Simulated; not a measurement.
# H2BaCo2, LDA +U with spin-orbit coupling: a self-consistent calculation at fixed positions

Program: an electronic-structure code (development build), plane waves with its own PAW datasets. The cell is a known structure type with other elements put in, at an estimated volume. It was generated, and needn't be a real material.

## Input

Lengths are in Å, energies in eV and positions fractional. Keys for the starting density, mixing and convergence are left out.

```yaml
crystal:
  lattice:
    - [2.161939, 3.744586, 0.0]
    - [-2.161939, 3.744586, 0.0]
    - [0.0, 0.0, 4.677629]
  atoms:
    - { symbol: H, position: [0.3333, 0.3334, 0.1232] }
    - { symbol: H, position: [0.6667, 0.6666, 0.8768] }
    - { symbol: Ba, position: [0.0, 0.0, 0.0] }
    - { symbol: Co, position: [0.3333, 0.3334, 0.468], spin: 3, spin_axis: [-0.67158, 0.72807, 0.13747] }
    - { symbol: Co, position: [0.6667, 0.6666, 0.532], spin: 3, spin_axis: [-0.67158, 0.72807, 0.13747] }
kpoints:
  mp_grid: { grid: [5, 5, 4], shift: [0.0, 0.0, 0.0] }
magnetization:
  noncollinear: true
  spin_orbit: true
scf:
  occupations: { method: cold, width: 0.1138 }
hamiltonian:
  pseudopotentials: { kind: paw_fr }
  xc: lda
  hubbard:
    projectors: all-electron-ortho-atomic
    sites: [{ species: Co, l: d, u_eff: 3.65 }]
basis:
  ecutwfc: 420
```

## Result

- Free energy: -15936.1952 eV per cell, -3187.2390 eV per atom (its zero depends on the PAW datasets)
- Energy extrapolated to zero smearing: -15936.1956 eV per cell
- Valence electrons: 46
- k-points at the start of the run: 51
- Spin: spinor wavefunctions
- Total spin moment of the cell: about (0.0, 0.0, 3.5) μB

Electrons near each atom are the smooth valence density's integral over a sphere (radii in Å: H 0.66, Ba 1.40, Co 1.39). The spheres may overlap, only waves up to 11 Å⁻¹ are summed, and the values aren't ionic charges. The spin moments are the program's own, under a smooth weight round each atom that overlaps its neighbours', so an atom can show some of a neighbour's spin and they needn't add up to the total.

| Atom | Electrons | Spin moment (x, y, z), μB |
|---|---|---|
| H 1 | 0.66 | 0.00, 0.00, 0.20 |
| H 2 | 0.66 | 0.00, 0.00, 0.20 |
| Ba 3 | 7.43 | 0.00, 0.00, 0.00 |
| Co 4 | 16.52 | 0.00, 0.00, 1.65 |
| Co 5 | 16.52 | 0.00, 0.00, 1.65 |

Eigenvalues of the Hubbard occupation matrices (spin and orbital together):

- Co 4 3d: 0.07 0.21 0.89 0.93 0.95 0.95 0.97 0.98 0.98 0.98
- Co 5 3d: 0.07 0.21 0.89 0.93 0.95 0.95 0.97 0.98 0.98 0.98

Long-wave Fourier components of the smooth valence density, as its integral over the cell times exp(-iG·r), in electrons:

| h k l | d, Å | Re | Im |
|---|---|---|---|
| 0 0 1 | 4.678 | -21.6 | 0.00 |
| 0 1 0 | 3.745 | -9.86 | 0.00 |
| 1 0 0 | 3.745 | -9.84 | 0.00 |
| 1 1 0 | 3.745 | -9.84 | 0.00 |
| 0 1 1 | 2.923 | 9.70 | 0.00 |
| 0 1 -1 | 2.923 | 20.2 | 0.00 |
| 1 0 1 | 2.923 | 9.69 | 0.00 |
| 1 0 -1 | 2.923 | 20.2 | 0.00 |
| 1 1 1 | 2.923 | 20.2 | 0.00 |
| 1 1 -1 | 2.923 | 9.69 | 0.00 |
| 0 0 2 | 2.339 | 21.8 | 0.00 |
| 1 -1 0 | 2.162 | 22.8 | 0.00 |
| 1 2 0 | 2.162 | 22.8 | 0.00 |
| 2 1 0 | 2.162 | 22.8 | 0.00 |

This state isn't known to be the ground state.
